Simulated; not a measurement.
# YRu2Br2, a composed functional: a self-consistent calculation at fixed positions

Program: an electronic-structure code (development build), plane waves with its own PAW datasets. The cell is a known structure type with other elements put in, then strained and with its atoms displaced. It was generated, and needn't be a real material.

## Input

Lengths are in Å, energies in eV and positions fractional. Keys for the starting density, mixing and convergence are left out.

```yaml
crystal:
  lattice:
    - [-0.013878, 4.777833, -0.020342]
    - [4.728076, -0.013878, 0.015308]
    - [2.339278, 2.405659, -5.059591]
  atoms:
    - { symbol: "Y", position: [0.941894, 0.910005, 0.026907] }
    - { symbol: Ru, position: [0.754256, 0.227292, 0.499685] }
    - { symbol: Ru, position: [0.246915, 0.764646, 0.492547] }
    - { symbol: Br, position: [0.39272, 0.428234, 0.192639] }
    - { symbol: Br, position: [0.657588, 0.609652, 0.754841] }
kpoints:
  mp_grid: { grid: [4, 4, 4], shift: [0.5, 0.5, 0.5] }
magnetization:
  spin_polarized: false
scf:
  occupations: { method: fermi_dirac }
  lower_state_search: "off"
hamiltonian:
  pseudopotentials: { kind: paw }
  xc:
    exchange: { pbe: { weight: 1.0, kappa: 0.487, mu: 0.1662 } }
    correlation: { pbe: { weight: 1.0, beta: 0.0533 } }
basis:
  ecutwfc: 420
```

## Result

- Free energy: -20997.2229 eV per cell, -4199.4446 eV per atom (its zero depends on the PAW datasets)
- Energy extrapolated to zero smearing: -20997.1104 eV per cell
- Valence electrons: 57
- k-points at the start of the run: 32
- Spin: not polarised

Electrons near each atom are the smooth valence density's integral over a sphere (radii in Å: Y 1.40, Ru 1.40, Br 1.40). The spheres may overlap, only waves up to 11 Å⁻¹ are summed, and the values aren't ionic charges.

| Atom | Electrons |
|---|---|
| Y 1 | 8.70 |
| Ru 2 | 14.81 |
| Ru 3 | 14.84 |
| Br 4 | 6.31 |
| Br 5 | 6.36 |

Long-wave Fourier components of the smooth valence density, as its integral over the cell times exp(-iG·r), in electrons:

| h k l | d, Å | Re | Im |
|---|---|---|---|
| 0 0 1 | 5.057 | -16.8 | -1.69 |
| 1 0 1 | 4.335 | -1.62 | 1.36 |
| 1 0 0 | 4.305 | 1.44 | 3.51 |
| 0 1 0 | 4.294 | 1.61 | 4.83 |
| 0 1 1 | 4.272 | -1.80 | 2.42 |
| 1 -1 0 | 3.370 | -8.90 | -0.82 |
| 1 1 1 | 3.351 | -10.4 | 2.34 |
| 1 -1 1 | 2.819 | 24.6 | -1.57 |
| 1 1 2 | 2.795 | 22.9 | 4.00 |
| 1 1 0 | 2.791 | 21.5 | 4.01 |
| 1 -1 -1 | 2.790 | 22.3 | -1.02 |
| 1 0 2 | 2.766 | 7.34 | 0.45 |
| 0 1 -1 | 2.754 | 2.47 | 2.67 |
| 1 0 -1 | 2.743 | 6.40 | 1.51 |

This state isn't known to be the ground state.
